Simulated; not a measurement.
# NaHgP3, a composed functional: a self-consistent calculation at fixed positions

Program: an electronic-structure code (development build), plane waves with its own PAW datasets. The cell is a known structure type with other elements put in, at an estimated volume. It was generated, and needn't be a real material.

## Input

Lengths are in Å, energies in eV and positions fractional. Keys for the starting density, mixing and convergence are left out.

```yaml
crystal:
  lattice:
    - [4.578544, 0.0, 0.0]
    - [0.0, 4.578544, 0.0]
    - [0.0, 0.0, 4.578544]
  atoms:
    - { symbol: Na, position: [0.0, 0.0, 0.0] }
    - { symbol: Hg, position: [0.5, 0.5, 0.5] }
    - { symbol: P, position: [0.0, 0.5, 0.5] }
    - { symbol: P, position: [0.5, 0.0, 0.5] }
    - { symbol: P, position: [0.5, 0.5, 0.0] }
kpoints:
  mp_grid: { grid: [2, 2, 2], shift: [0, 0, 0] }
magnetization:
  spin_polarized: false
scf:
  occupations: { method: fermi_dirac }
hamiltonian:
  pseudopotentials: { kind: paw }
  xc: { exchange: pbe, correlation: pbe, exx: { coeff: 0.402 } }
basis:
  ecutwfc: 420
```

## Result

The hybrid ran on the mesh above. Its free energy and density were then corrected to a 4×4×4 mesh, by adding the change that a PBE run showed between the two meshes.

- Free energy: -17562.5234 eV per cell, -3512.5047 eV per atom (its zero depends on the PAW datasets)
- Valence electrons: 44
- k-points at the start of the run: 4
- Spin: not polarised

Electrons near each atom are the smooth valence density's integral over a sphere (radii in Å: Na 1.40, Hg 1.40, P 1.39). The spheres may overlap, only waves up to 11 Å⁻¹ are summed, and the values aren't ionic charges.

| Atom | Electrons |
|---|---|
| Na 1 | 8.24 |
| Hg 2 | 19.56 |
| P 3 | 4.58 |
| P 4 | 4.58 |
| P 5 | 4.58 |

Long-wave Fourier components of the smooth valence density, as its integral over the cell times exp(-iG·r), in electrons:

| h k l | d, Å | Re | Im |
|---|---|---|---|
| 0 0 1 | 4.579 | -11.4 | 0.00 |
| 0 1 0 | 4.579 | -11.4 | 0.00 |
| 1 0 0 | 4.579 | -11.4 | 0.00 |
| 0 1 1 | 3.237 | 17.9 | 0.00 |
| 0 1 -1 | 3.237 | 17.9 | 0.00 |
| 1 0 1 | 3.237 | 17.9 | 0.00 |
| 1 0 -1 | 3.237 | 17.9 | 0.00 |
| 1 1 0 | 3.237 | 17.9 | 0.00 |
| 1 -1 0 | 3.237 | 17.9 | 0.00 |
| 1 1 1 | 2.643 | -1.20 | 0.00 |
| 1 1 -1 | 2.643 | -1.20 | 0.00 |
| 1 -1 1 | 2.643 | -1.20 | 0.00 |
| 1 -1 -1 | 2.643 | -1.20 | 0.00 |
| 0 0 2 | 2.289 | 17.4 | 0.00 |

A later search on this cell and these settings reached a state 35 meV per atom lower, so the state above isn't the ground state.
